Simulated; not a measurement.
# PbCu6O8, PBE: a self-consistent calculation at fixed positions

Program: an electronic-structure code (development build), plane waves with its own PAW datasets. The cell matches entry 9007697 of the Crystallography Open Database, at 1.004 times its volume per atom.

## Input

Lengths are in Å, energies in eV and positions fractional. Keys for the starting density, mixing and convergence are left out.

```yaml
crystal:
  lattice:
    - [0.0, 4.6628604, 4.6628604]
    - [4.6628604, 0.0, 4.6628604]
    - [4.6628604, 4.6628604, 0.0]
  atoms:
    - { symbol: Pb, position: [0.0, 0.0, 0.0] }
    - { symbol: Cu, position: [0.0, 0.0, 0.5] }
    - { symbol: Cu, position: [0.5, 0.5, 0.0] }
    - { symbol: Cu, position: [0.5, 0.0, 0.0] }
    - { symbol: Cu, position: [0.0, 0.5, 0.5] }
    - { symbol: Cu, position: [0.5, 0.0, 0.5] }
    - { symbol: Cu, position: [0.0, 0.5, 0.0] }
    - { symbol: O, position: [0.145, 0.145, 0.145] }
    - { symbol: O, position: [0.435, 0.855, 0.855] }
    - { symbol: O, position: [0.145, 0.145, 0.565] }
    - { symbol: O, position: [0.855, 0.435, 0.855] }
    - { symbol: O, position: [0.565, 0.145, 0.145] }
    - { symbol: O, position: [0.855, 0.855, 0.855] }
    - { symbol: O, position: [0.145, 0.565, 0.145] }
    - { symbol: O, position: [0.855, 0.855, 0.435] }
kpoints:
  mp_grid: { grid: [4, 4, 4], shift: [0.0, 0.0, 0.0] }
magnetization:
  spin_polarized: true
scf:
  occupations: { method: fermi_dirac, width: 0.0169 }
hamiltonian:
  pseudopotentials: { kind: paw }
  xc: pbe
basis:
  ecutwfc: 420
```

## Result

- Free energy: -56186.7686 eV per cell, -3745.7846 eV per atom (its zero depends on the PAW datasets)
- Energy extrapolated to zero smearing: -56186.7660 eV per cell
- Valence electrons: 176
- k-points at the start of the run: 36 (the crystal's symmetry wasn't imposed)
- Spin: collinear
- Total spin moment of the cell: about 0.0 μB

Electrons near each atom are the smooth valence density's integral over a sphere (radii in Å: Pb 1.40, Cu 1.40, O 0.95). The spheres may overlap, only waves up to 11 Å⁻¹ are summed, and the values aren't ionic charges. The spin moments are the program's own, from other spheres that don't overlap.

| Atom | Electrons | Spin moment, μB |
|---|---|---|
| Pb 1 | 11.88 | 0.00 |
| Cu 2 | 19.04 | 0.06 |
| Cu 3 | 19.04 | -0.06 |
| Cu 4 | 19.04 | 0.06 |
| Cu 5 | 19.04 | -0.06 |
| Cu 6 | 19.04 | 0.06 |
| Cu 7 | 19.04 | -0.06 |
| O 8 | 5.63 | 0.01 |
| O 9 | 5.63 | 0.01 |
| O 10 | 5.63 | 0.01 |
| O 11 | 5.63 | -0.03 |
| O 12 | 5.63 | 0.01 |
| O 13 | 5.63 | 0.01 |
| O 14 | 5.63 | -0.03 |
| O 15 | 5.63 | 0.01 |

Long-wave Fourier components of the smooth valence density, as its integral over the cell times exp(-iG·r), in electrons:

| h k l | d, Å | Re | Im |
|---|---|---|---|
| 0 0 1 | 5.384 | 21.3 | 0.00 |
| 0 1 0 | 5.384 | 21.3 | 0.00 |
| 1 0 0 | 5.384 | 21.3 | 0.00 |
| 1 1 1 | 5.384 | 21.3 | 0.00 |
| 0 1 1 | 4.663 | -33.8 | 0.00 |
| 1 0 1 | 4.663 | -33.8 | 0.00 |
| 1 1 0 | 4.663 | -33.8 | 0.00 |
| 0 1 -1 | 3.297 | -19.5 | 0.00 |
| 1 0 -1 | 3.297 | -19.5 | 0.00 |
| 1 1 2 | 3.297 | -19.5 | 0.00 |
| 1 -1 0 | 3.297 | -19.5 | 0.00 |
| 1 2 1 | 3.297 | -19.5 | 0.00 |
| 2 1 1 | 3.297 | -19.5 | 0.00 |
| 1 1 -1 | 2.812 | -4.75 | 0.00 |

This state isn't known to be the ground state.
